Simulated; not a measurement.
# NV, HSE06: a self-consistent calculation at fixed positions

Program: an electronic-structure code (development build), plane waves with its own PAW datasets. The cell is a known structure type with other elements put in, at an estimated volume. It was generated, and needn't be a real material.

## Input

Lengths are in Å, energies in eV and positions fractional. Keys for the starting density, mixing and convergence are left out.

```yaml
crystal:
  lattice:
    - [0.0, 2.19419, 2.19419]
    - [2.19419, 0.0, 2.19419]
    - [2.19419, 2.19419, 0.0]
  atoms:
    - { symbol: "N", position: [0.0, 0.0, 0.0] }
    - { symbol: V, position: [0.5, 0.5, 0.5], spin: 2.0 }
kpoints:
  mp_grid: { grid: [7, 7, 7], shift: [0, 0, 0] }
magnetization:
  spin_polarized: true
scf:
  occupations: { method: fermi_dirac }
hamiltonian:
  pseudopotentials: { kind: paw }
  xc: hse06
basis:
  ecutwfc: 420
```

## Result

- Free energy: -3296.9316 eV per cell, -1648.4658 eV per atom (its zero depends on the PAW datasets)
- Energy extrapolated to zero smearing: -3296.9289 eV per cell
- Valence electrons: 18
- k-points at the start of the run: 20
- Spin: collinear
- Total spin moment of the cell: about 2.0 μB

Electrons near each atom are the smooth valence density's integral over a sphere (radii in Å: N 1.02, V 1.40). The spheres may overlap, only waves up to 11 Å⁻¹ are summed, and the values aren't ionic charges. The spin moments are the program's own, from other spheres that don't overlap.

| Atom | Electrons | Spin moment, μB |
|---|---|---|
| N 1 | 4.93 | 0.01 |
| V 2 | 12.25 | 1.63 |

Long-wave Fourier components of the smooth valence density, as its integral over the cell times exp(-iG·r), in electrons:

| h k l | d, Å | Re | Im |
|---|---|---|---|
| 0 0 1 | 2.534 | -4.28 | 0.00 |
| 0 1 0 | 2.534 | -4.28 | 0.00 |
| 1 0 0 | 2.534 | -4.34 | 0.00 |
| 1 1 1 | 2.534 | -4.28 | 0.00 |
| 0 1 1 | 2.194 | 8.73 | 0.00 |
| 1 0 1 | 2.194 | 8.73 | 0.00 |
| 1 1 0 | 2.194 | 8.73 | 0.00 |
| 1 2 1 | 1.552 | 4.99 | 0.00 |
| 2 1 1 | 1.552 | 5.19 | 0.00 |
| 0 1 -1 | 1.552 | 4.99 | 0.00 |
| 1 0 -1 | 1.552 | 5.19 | 0.00 |
| 1 1 2 | 1.552 | 4.99 | 0.00 |
| 1 -1 0 | 1.552 | 5.19 | 0.00 |
| 0 1 2 | 1.323 | -2.30 | 0.00 |

This state isn't known to be the ground state. A hybrid can settle in a wrong state on a partly filled d or f shell, so these values are doubtful.
